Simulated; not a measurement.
# Cl2Sr4O6Re2, PBE: a self-consistent calculation at fixed positions

Program: an electronic-structure code (development build), plane waves with its own PAW datasets. The cell is a known structure type with other elements put in, then strained and with its atoms displaced. It was generated, and needn't be a real material.

## Input

Lengths are in Å, energies in eV and positions fractional. Keys for the starting density, mixing and convergence are left out.

```yaml
crystal:
  lattice:
    - [3.930437, -0.000132, 0.006983]
    - [-0.000132, 3.945364, 0.010339]
    - [0.025444, 0.037671, 14.293051]
  atoms:
    - { symbol: Cl, position: [0.743878, 0.750893, 0.4279] }
    - { symbol: Cl, position: [0.275521, 0.237512, 0.576013] }
    - { symbol: Sr, position: [0.272327, 0.207315, 0.354544] }
    - { symbol: Sr, position: [0.734844, 0.737462, 0.650809] }
    - { symbol: O, position: [0.750831, 0.203508, 0.232854] }
    - { symbol: O, position: [0.266083, 0.777636, 0.230246] }
    - { symbol: O, position: [0.227187, 0.748812, 0.760637] }
    - { symbol: O, position: [0.775755, 0.233447, 0.770923] }
    - { symbol: Sr, position: [0.207838, 0.249169, 0.105943] }
    - { symbol: Sr, position: [0.73857, 0.778221, 0.895621] }
    - { symbol: Re, position: [0.814779, 0.787034, 0.210366] }
    - { symbol: Re, position: [0.264944, 0.248349, 0.789167] }
    - { symbol: O, position: [0.743413, 0.751365, 0.070495] }
    - { symbol: O, position: [0.228089, 0.223186, 0.929806] }
kpoints:
  mp_grid: { grid: [5, 5, 2], shift: [0.5, 0.0, 0.5] }
magnetization:
  spin_polarized: false
scf:
  occupations: { method: fermi_dirac }
  lower_state_search: "off"
hamiltonian:
  pseudopotentials: { kind: paw }
  xc: pbe
basis:
  ecutwfc: 420
```

## Result

- Free energy: -41485.6870 eV per cell, -2963.2634 eV per atom (its zero depends on the PAW datasets)
- Energy extrapolated to zero smearing: -41485.5749 eV per cell
- Valence electrons: 120
- k-points at the start of the run: 25
- Spin: not polarised

Electrons near each atom are the smooth valence density's integral over a sphere (radii in Å: Cl 1.28, Sr 1.40, O 0.95, Re 1.40). The spheres may overlap, only waves up to 11 Å⁻¹ are summed, and the values aren't ionic charges.

| Atom | Electrons |
|---|---|
| Cl 1 | 6.29 |
| Cl 2 | 6.29 |
| Sr 3 | 8.13 |
| Sr 4 | 8.14 |
| O 5 | 5.94 |
| O 6 | 5.86 |
| O 7 | 5.77 |
| O 8 | 5.80 |
| Sr 9 | 8.19 |
| Sr 10 | 8.14 |
| Re 11 | 15.00 |
| Re 12 | 14.26 |
| O 13 | 5.63 |
| O 14 | 5.63 |

Long-wave Fourier components of the smooth valence density, as its integral over the cell times exp(-iG·r), in electrons:

| h k l | d, Å | Re | Im |
|---|---|---|---|
| 0 0 1 | 14.293 | 12.0 | 0.31 |
| 0 0 2 | 7.146 | -31.7 | -0.52 |
| 0 0 3 | 4.764 | -14.1 | -0.75 |
| 0 1 0 | 3.945 | 8.89 | 0.17 |
| 1 0 0 | 3.930 | 3.44 | -0.41 |
| 0 1 1 | 3.808 | 12.9 | -4.72 |
| 0 1 -1 | 3.798 | -9.71 | 4.14 |
| 1 0 1 | 3.793 | 14.6 | -3.40 |
| 1 0 -1 | 3.786 | -6.81 | 3.98 |
| 0 0 4 | 3.573 | 4.79 | 1.57 |
| 0 1 2 | 3.462 | 6.30 | 1.48 |
| 1 0 2 | 3.449 | 5.45 | -2.09 |
| 0 1 -2 | 3.446 | -13.8 | -1.78 |
| 1 0 -2 | 3.439 | -11.5 | 3.48 |

This state isn't known to be the ground state.
